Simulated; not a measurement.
# Ti2N2Br2, a composed functional: a self-consistent calculation at fixed positions

Program: an electronic-structure code (development build), plane waves with its own PAW datasets. The cell is strained, with displaced atoms. It was generated, and needn't be a real material.

## Input

Lengths are in Å, energies in eV and positions fractional. Keys for the starting density, mixing and convergence are left out.

```yaml
crystal:
  lattice:
    - [3.83943, 0.003051, 0.000542]
    - [0.002602, 3.27033, 0.002707]
    - [0.00115, 0.006736, 8.153935]
  atoms:
    - { symbol: Ti, position: [0.978513, 0.512222, 0.078385], spin: 1.0 }
    - { symbol: Ti, position: [0.513567, 0.983096, 0.916966], spin: 1.0 }
    - { symbol: "N", position: [0.98549, 0.989686, 0.936762], spin: 0.0 }
    - { symbol: "N", position: [0.496375, 0.489353, 0.029401], spin: 0.0 }
    - { symbol: Br, position: [0.985776, 0.997177, 0.316941], spin: 0.0 }
    - { symbol: Br, position: [0.526179, 0.527204, 0.663122], spin: 0.0 }
kpoints:
  mp_grid: { grid: [3, 3, 1], shift: [0, 0, 0] }
magnetization:
  spin_polarized: true
scf:
  occupations: { method: fermi_dirac }
hamiltonian:
  pseudopotentials: { kind: paw }
  xc:
    exchange: pbe
    correlation: pbe
    exx: { coeff: 0.169, omega: 0.294 }
basis:
  ecutwfc: 420
```

## Result

The hybrid ran on the mesh above. Its free energy and density were then corrected to a 5×6×3 mesh, by adding the change that a PBE run showed between the two meshes.

- Free energy: -11342.9734 eV per cell, -1890.4956 eV per atom (its zero depends on the PAW datasets)
- Valence electrons: 48
- k-points at the start of the run: 5
- Spin: collinear, with every site's spin moment under 0.01 μB

Electrons near each atom are the smooth valence density's integral over a sphere (radii in Å: Ti 1.40, N 1.02, Br 1.40). The spheres may overlap, only waves up to 11 Å⁻¹ are summed, and the values aren't ionic charges.

| Atom | Electrons |
|---|---|
| Ti 1 | 11.81 |
| Ti 2 | 12.26 |
| N 3 | 5.13 |
| N 4 | 5.23 |
| Br 5 | 6.16 |
| Br 6 | 6.13 |

Long-wave Fourier components of the smooth valence density, as the integral over the cell of the density times exp(-iG·r), in electrons:

| h k l | d, Å | Re | Im |
|---|---|---|---|
| 0 0 1 | 8.154 | 22.4 | 0.95 |
| 0 0 2 | 4.077 | 11.1 | 1.06 |
| 1 0 0 | 3.839 | -0.06 | 3.21 |
| 1 0 1 | 3.474 | -0.01 | -10.4 |
| 1 0 -1 | 3.473 | 0.41 | 13.2 |
| 0 1 0 | 3.270 | 0.02 | 2.06 |
| 0 1 1 | 3.037 | -0.66 | 4.67 |
| 0 1 -1 | 3.034 | 0.63 | -2.92 |
| 1 0 2 | 2.796 | -0.80 | -3.43 |
| 1 0 -2 | 2.795 | -1.19 | 4.68 |
| 0 0 3 | 2.718 | 9.28 | 2.23 |
| 0 1 2 | 2.553 | -1.57 | 17.4 |
| 0 1 -2 | 2.549 | -1.31 | -16.5 |
| 1 1 0 | 2.492 | -2.78 | -0.17 |

This state isn't known to be the ground state. A hybrid can settle in a wrong state on a partly filled d or f shell, so these values are doubtful.
